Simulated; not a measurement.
# LiAu2, a composed functional: a self-consistent calculation at fixed positions

Program: an electronic-structure code (development build), plane waves with its own PAW datasets. The cell is a known structure type with other elements put in, at an estimated volume. It was generated, and needn't be a real material.

## Input

Lengths are in Å, energies in eV and positions fractional. Keys for the starting density, mixing and convergence are left out.

```yaml
crystal:
  lattice:
    - [0.0, 0.0, 3.970023]
    - [2.786622, 0.0, 0.0]
    - [1.393311, 4.17689, -1.985012]
  atoms:
    - { symbol: Li, position: [0.0, 0.0, 0.0] }
    - { symbol: Au, position: [0.353, 0.647, 0.706] }
    - { symbol: Au, position: [0.647, 0.353, 0.294] }
kpoints:
  mp_grid: { grid: [3, 5, 3], shift: [0, 0, 0] }
magnetization:
  spin_polarized: false
scf:
  occupations: { method: gaussian, width: 0.0275 }
hamiltonian:
  pseudopotentials: { kind: paw }
  xc: { exchange: pbesol, correlation: pbesol, exx: { coeff: 0.393 } }
basis:
  ecutwfc: 420
```

## Result

The hybrid ran on the mesh above. Its free energy and density were then corrected to a 5×7×4 mesh, by adding the change that a PBEsol run showed between the two meshes.

- Free energy: -26343.3865 eV per cell, -8781.1288 eV per atom (its zero depends on the PAW datasets)
- Valence electrons: 41
- k-points at the start of the run: 16
- Spin: not polarised

Electrons near each atom are the smooth valence density's integral over a sphere (radii in Å: Li 1.40, Au 1.40). The spheres may overlap, only waves up to 11 Å⁻¹ are summed, and the values aren't ionic charges.

| Atom | Electrons |
|---|---|
| Li 1 | 2.99 |
| Au 2 | 18.03 |
| Au 3 | 18.03 |

Long-wave Fourier components of the smooth valence density, as its integral over the cell times exp(-iG·r), in electrons:

| h k l | d, Å | Re | Im |
|---|---|---|---|
| 0 0 1 | 4.177 | -5.76 | 0.00 |
| 1 0 0 | 3.586 | -14.2 | 0.00 |
| 1 0 -1 | 3.586 | -14.2 | 0.00 |
| 0 1 0 | 2.643 | -10.8 | 0.00 |
| 0 1 1 | 2.643 | -10.8 | 0.00 |
| 1 -1 -1 | 2.281 | 18.9 | 0.00 |
| 1 1 0 | 2.281 | 18.9 | 0.00 |
| 1 0 1 | 2.280 | 17.7 | 0.00 |
| 1 0 -2 | 2.280 | 17.7 | 0.00 |
| 0 0 2 | 2.088 | -11.5 | 0.00 |
| 1 -1 0 | 2.002 | -2.34 | 0.00 |
| 1 -1 -2 | 2.002 | -2.34 | 0.00 |
| 1 1 1 | 2.002 | -2.34 | 0.00 |
| 1 1 -1 | 2.002 | -2.34 | 0.00 |

This state isn't known to be the ground state.
